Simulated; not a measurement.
# As4Pa2, LDA with spin-orbit coupling: a self-consistent calculation at fixed positions

Program: an electronic-structure code (development build), plane waves with its own PAW datasets. The cell is strained, with displaced atoms. It was generated, and needn't be a real material.

## Input

Lengths are in Å, energies in eV and positions fractional. Keys for the starting density, mixing and convergence are left out.

```yaml
crystal:
  lattice:
    - [3.894649, 0.079808, 0.055818]
    - [0.079808, 4.054262, -0.08571]
    - [0.114322, -0.175547, 8.10177]
  atoms:
    - { symbol: As, position: [0.990303, 0.525979, 0.331101] }
    - { symbol: As, position: [0.511701, 0.991127, 0.656789] }
    - { symbol: As, position: [0.021044, 0.992367, 0.012343] }
    - { symbol: As, position: [0.486415, 0.511982, 0.012678] }
    - { symbol: Pa, position: [0.975998, 0.519442, 0.736223] }
    - { symbol: Pa, position: [0.507198, 0.988044, 0.260371] }
kpoints:
  mp_grid: { grid: [5, 5, 3], shift: [0.0, 0.0, 0.0] }
magnetization:
  noncollinear: true
  spin_orbit: true
scf:
  occupations: { method: fermi_dirac }
hamiltonian:
  pseudopotentials: { kind: paw_fr }
  xc: lda
basis:
  ecutwfc: 420
```

## Result

- Free energy: -45808.3337 eV per cell, -7634.7223 eV per atom (its zero depends on the PAW datasets)
- Energy extrapolated to zero smearing: -45808.2645 eV per cell
- Valence electrons: 86
- k-points at the start of the run: 38
- Spin: spinor wavefunctions, with every site's spin moment under 0.01 μB

Electrons near each atom are the smooth valence density's integral over a sphere (radii in Å: As 1.40, Pa 1.40). The spheres may overlap, only waves up to 11 Å⁻¹ are summed, and the values aren't ionic charges.

| Atom | Electrons |
|---|---|
| As 1 | 14.31 |
| As 2 | 14.29 |
| As 3 | 14.30 |
| As 4 | 14.30 |
| Pa 5 | 9.72 |
| Pa 6 | 9.85 |

Long-wave Fourier components of the smooth valence density, as its integral over the cell times exp(-iG·r), in electrons:

| h k l | d, Å | Re | Im |
|---|---|---|---|
| 0 0 1 | 8.094 | 11.7 | -2.79 |
| 0 1 0 | 4.049 | 0.25 | 5.54 |
| 0 0 2 | 4.047 | -1.75 | -4.85 |
| 1 0 0 | 3.891 | -0.17 | 0.44 |
| 0 1 -1 | 3.686 | -1.54 | -6.55 |
| 0 1 1 | 3.559 | 0.29 | 6.88 |
| 1 0 1 | 3.548 | -0.41 | -10.2 |
| 1 0 -1 | 3.467 | 1.42 | 3.84 |
| 0 1 -2 | 2.927 | 1.86 | 15.5 |
| 1 1 0 | 2.865 | -8.54 | 0.19 |
| 1 0 2 | 2.847 | -1.37 | 12.6 |
| 0 1 2 | 2.802 | 0.60 | -16.6 |
| 1 0 -2 | 2.764 | -1.17 | -19.3 |
| 1 -1 0 | 2.750 | -7.49 | -1.66 |

This state isn't known to be the ground state.
